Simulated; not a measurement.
# Mn3O8Ca2, PBEsol +U: a self-consistent calculation at fixed positions

Program: an electronic-structure code (development build), plane waves with its own PAW datasets. The cell matches entry 2106826 of the Crystallography Open Database, at 0.975 times its volume per atom.

## Input

Lengths are in Å, energies in eV and positions fractional. Keys for the starting density, mixing and convergence are left out.

```yaml
crystal:
  lattice:
    - [5.4598318, 2.9004427, 0.0]
    - [5.4598318, -2.9004427, 0.0]
    - [1.65407027, 0.0, -4.61202611]
  atoms:
    - { symbol: Mn, position: [0.25914, 0.74086, 0.0], spin: 4.5 }
    - { symbol: Mn, position: [0.74086, 0.25914, 0.0], spin: 4.5 }
    - { symbol: O, position: [0.60385, 0.60385, 0.03742], spin: 0.0 }
    - { symbol: O, position: [0.39615, 0.39615, 0.96258], spin: 0.0 }
    - { symbol: Ca, position: [0.72442, 0.72442, 0.33407], spin: 0.0 }
    - { symbol: Ca, position: [0.27558, 0.27558, 0.66593], spin: 0.0 }
    - { symbol: Mn, position: [0.0, 0.0, 0.5], spin: -4.5 }
    - { symbol: O, position: [0.32217, 0.87901, 0.60829], spin: 0.0 }
    - { symbol: O, position: [0.12099, 0.67783, 0.39171], spin: 0.0 }
    - { symbol: O, position: [0.67783, 0.12099, 0.39171], spin: 0.0 }
    - { symbol: O, position: [0.87901, 0.32217, 0.60829], spin: 0.0 }
    - { symbol: O, position: [0.09726, 0.09726, 0.09798], spin: 0.0 }
    - { symbol: O, position: [0.90274, 0.90274, 0.90202], spin: 0.0 }
kpoints:
  mp_grid: { grid: [4, 4, 4], shift: [0.0, 0.0, 0.0] }
magnetization:
  spin_polarized: true
scf:
  occupations: { method: gaussian, width: 0.0519 }
  lower_state_search: "off"
hamiltonian:
  pseudopotentials: { kind: paw }
  xc: pbesol
  hubbard:
    projectors: all-electron-ortho-atomic
    sites: [{ species: Mn, l: d, u_eff: 1.74 }]
basis:
  ecutwfc: 420
```

## Result

- Free energy: -19685.9107 eV per cell, -1514.3008 eV per atom (its zero depends on the PAW datasets)
- Energy extrapolated to zero smearing: -19685.9107 eV per cell
- Valence electrons: 113
- k-points at the start of the run: 24
- Spin: collinear
- Total spin moment of the cell: about 3.0 μB

Electrons near each atom are the smooth valence density's integral over a sphere (radii in Å: Mn 1.40, O 0.95, Ca 1.40). The spheres may overlap, only waves up to 11 Å⁻¹ are summed, and the values aren't ionic charges. The spin moments are the program's own, from other spheres that don't overlap.

| Atom | Electrons | Spin moment, μB |
|---|---|---|
| Mn 1 | 15.96 | 2.43 |
| Mn 2 | 15.96 | 2.43 |
| O 3 | 5.71 | 0.04 |
| O 4 | 5.71 | 0.04 |
| Ca 5 | 8.71 | 0.00 |
| Ca 6 | 8.71 | 0.00 |
| Mn 7 | 16.08 | -2.46 |
| O 8 | 5.74 | 0.02 |
| O 9 | 5.74 | 0.02 |
| O 10 | 5.74 | 0.02 |
| O 11 | 5.74 | 0.02 |
| O 12 | 5.71 | -0.02 |
| O 13 | 5.71 | -0.02 |

Long-wave Fourier components of the smooth valence density, as its integral over the cell times exp(-iG·r), in electrons:

| h k l | d, Å | Re | Im |
|---|---|---|---|
| 1 1 0 | 5.139 | 36.8 | 0.00 |
| 1 0 0 | 5.052 | 12.1 | 0.00 |
| 0 1 0 | 5.052 | 12.1 | 0.00 |
| 0 0 1 | 4.612 | 7.18 | 0.00 |
| 1 1 1 | 4.211 | 20.2 | 0.00 |
| 0 1 1 | 3.728 | -4.12 | 0.00 |
| 1 0 1 | 3.728 | -4.12 | 0.00 |
| 0 1 -1 | 3.155 | -23.3 | 0.00 |
| 1 0 -1 | 3.155 | -23.3 | 0.00 |
| 1 1 -1 | 2.970 | 15.1 | 0.00 |
| 2 1 0 | 2.950 | 14.1 | 0.00 |
| 1 2 0 | 2.950 | 14.1 | 0.00 |
| 1 -1 0 | 2.900 | 2.37 | 0.00 |
| 1 2 1 | 2.897 | -21.0 | 0.00 |

This state isn't known to be the ground state.
